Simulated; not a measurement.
# Cs2CoKF6, r2SCAN +U: a self-consistent calculation at fixed positions

Program: an electronic-structure code (development build), plane waves with its own PAW datasets. The cell is a known structure type with other elements put in, at an estimated volume. It was generated, and needn't be a real material.

## Input

Lengths are in Å, energies in eV and positions fractional. Keys for the starting density, mixing and convergence are left out.

```yaml
crystal:
  lattice:
    - [0.0, 4.528749, 4.528749]
    - [4.528749, 0.0, 4.528749]
    - [4.528749, 4.528749, 0.0]
  atoms:
    - { symbol: Cs, position: [0.25, 0.25, 0.25] }
    - { symbol: Cs, position: [0.75, 0.75, 0.75] }
    - { symbol: Co, position: [0.0, 0.0, 0.0], spin: 3.0 }
    - { symbol: K, position: [0.5, 0.5, 0.5] }
    - { symbol: F, position: [0.784, 0.216, 0.216] }
    - { symbol: F, position: [0.216, 0.784, 0.216] }
    - { symbol: F, position: [0.216, 0.784, 0.784] }
    - { symbol: F, position: [0.784, 0.216, 0.784] }
    - { symbol: F, position: [0.216, 0.216, 0.784] }
    - { symbol: F, position: [0.784, 0.784, 0.216] }
kpoints:
  mp_grid: { grid: [4, 4, 4], shift: [0.0, 0.0, 0.0] }
magnetization:
  spin_polarized: true
scf:
  occupations: { method: fermi_dirac }
hamiltonian:
  pseudopotentials: { kind: paw }
  xc: r2scan
  hubbard:
    sites: [{ species: Co, l: d, u_eff: 3.68 }]
    projectors: all-electron-ortho-atomic
basis:
  ecutwfc: 500
```

## Result

- Free energy: -22913.6584 eV per cell, -2291.3658 eV per atom (its zero depends on the PAW datasets)
- Energy extrapolated to zero smearing: -22913.6584 eV per cell
- Valence electrons: 86
- k-points at the start of the run: 36 (the crystal's symmetry wasn't imposed)
- Spin: collinear
- Total spin moment of the cell: about 4.0 μB

Electrons near each atom are the smooth valence density's integral over a sphere (radii in Å: Cs 1.40, Co 1.39, K 1.40, F 0.96). The spheres may overlap, only waves up to 11 Å⁻¹ are summed, and the values aren't ionic charges. The spin moments are the program's own, from other spheres that don't overlap.

| Atom | Electrons | Spin moment, μB |
|---|---|---|
| Cs 1 | 6.69 | 0.00 |
| Cs 2 | 6.69 | 0.00 |
| Co 3 | 16.74 | 3.21 |
| K 4 | 7.86 | 0.01 |
| F 5 | 6.73 | 0.10 |
| F 6 | 6.73 | 0.10 |
| F 7 | 6.73 | 0.10 |
| F 8 | 6.73 | 0.10 |
| F 9 | 6.73 | 0.09 |
| F 10 | 6.73 | 0.09 |

Eigenvalues of the Hubbard occupation matrices (spin up; spin down):

- Co 3 3d: 0.99 0.99 1.00 1.00 1.00; 0.08 0.09 0.23 0.28 1.00

Long-wave Fourier components of the smooth valence density, as its integral over the cell times exp(-iG·r), in electrons:

| h k l | d, Å | Re | Im |
|---|---|---|---|
| 0 0 1 | 5.229 | 16.0 | 0.00 |
| 0 1 0 | 5.229 | 16.0 | 0.00 |
| 1 0 0 | 5.229 | 16.0 | 0.00 |
| 1 1 1 | 5.229 | 16.0 | 0.00 |
| 0 1 1 | 4.529 | 24.2 | 0.00 |
| 1 0 1 | 4.529 | 24.2 | 0.00 |
| 1 1 0 | 4.529 | 24.1 | 0.00 |
| 0 1 -1 | 3.202 | 15.2 | 0.00 |
| 1 0 -1 | 3.202 | 15.2 | 0.00 |
| 1 1 2 | 3.202 | 15.2 | 0.00 |
| 1 2 1 | 3.202 | 15.2 | 0.00 |
| 1 -1 0 | 3.202 | 15.3 | 0.00 |
| 2 1 1 | 3.202 | 15.2 | 0.00 |
| 0 1 2 | 2.731 | 5.10 | 0.00 |

This state isn't known to be the ground state.
